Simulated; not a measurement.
# BiTbSe2, r2SCAN: a self-consistent calculation at fixed positions

Program: an electronic-structure code (development build), plane waves with its own PAW datasets. The cell is a known structure type with other elements put in, then strained and with its atoms displaced. It was generated, and needn't be a real material.

## Input

Lengths are in Å, energies in eV and positions fractional. Keys for the starting density, mixing and convergence are left out.

```yaml
crystal:
  lattice:
    - [4.240639, 0.007954, -0.057751]
    - [-2.113431, 3.708749, 0.000749]
    - [-2.22198, 1.175133, 7.692133]
  atoms:
    - { symbol: Bi, position: [0.493685, 0.489629, 0.496264] }
    - { symbol: Tb, position: [0.978695, 0.986815, 0.986804] }
    - { symbol: Se, position: [0.24289, 0.756631, 0.728104] }
    - { symbol: Se, position: [0.801375, 0.266534, 0.2806] }
kpoints:
  mp_grid: { grid: [5, 5, 3], shift: [0.0, 0.5, 0.0] }
magnetization:
  spin_polarized: false
scf:
  occupations: { method: fermi_dirac, width: 0.0767 }
  lower_state_search: standard
hamiltonian:
  pseudopotentials: { kind: paw }
  xc: r2scan
basis:
  ecutwfc: 500
```

## Result

- Free energy: -33321.8642 eV per cell, -8330.4661 eV per atom (its zero depends on the PAW datasets)
- Energy extrapolated to zero smearing: -33321.7729 eV per cell
- Valence electrons: 66
- k-points at the start of the run: 38
- Spin: not polarised

Electrons near each atom are the smooth valence density's integral over a sphere (radii in Å: Bi 1.40, Tb 1.40, Se 1.40). The spheres may overlap, only waves up to 11 Å⁻¹ are summed, and the values aren't ionic charges.

| Atom | Electrons |
|---|---|
| Bi 1 | 12.67 |
| Tb 2 | 16.70 |
| Se 3 | 15.03 |
| Se 4 | 15.01 |

Long-wave Fourier components of the smooth valence density, as its integral over the cell times exp(-iG·r), in electrons:

| h k l | d, Å | Re | Im |
|---|---|---|---|
| 0 0 1 | 7.670 | -1.13 | 1.25 |
| 0 0 2 | 3.835 | -0.56 | 4.03 |
| 0 1 0 | 3.674 | 3.01 | 0.59 |
| 1 -1 -1 | 3.639 | 4.09 | 0.05 |
| 1 0 0 | 3.623 | 8.07 | 0.77 |
| 1 0 -1 | 3.543 | -1.71 | 3.51 |
| 0 1 1 | 3.518 | -1.57 | 5.33 |
| 1 -1 0 | 3.486 | -1.64 | 2.01 |
| 0 1 -1 | 3.141 | 42.5 | -0.68 |
| 1 -1 -2 | 3.120 | 42.1 | -2.21 |
| 1 0 1 | 3.061 | 40.1 | -0.42 |
| 1 0 -2 | 2.922 | 6.86 | -0.55 |
| 0 1 2 | 2.868 | 10.9 | 1.02 |
| 1 -1 1 | 2.850 | 10.2 | 0.92 |

This state isn't known to be the ground state.
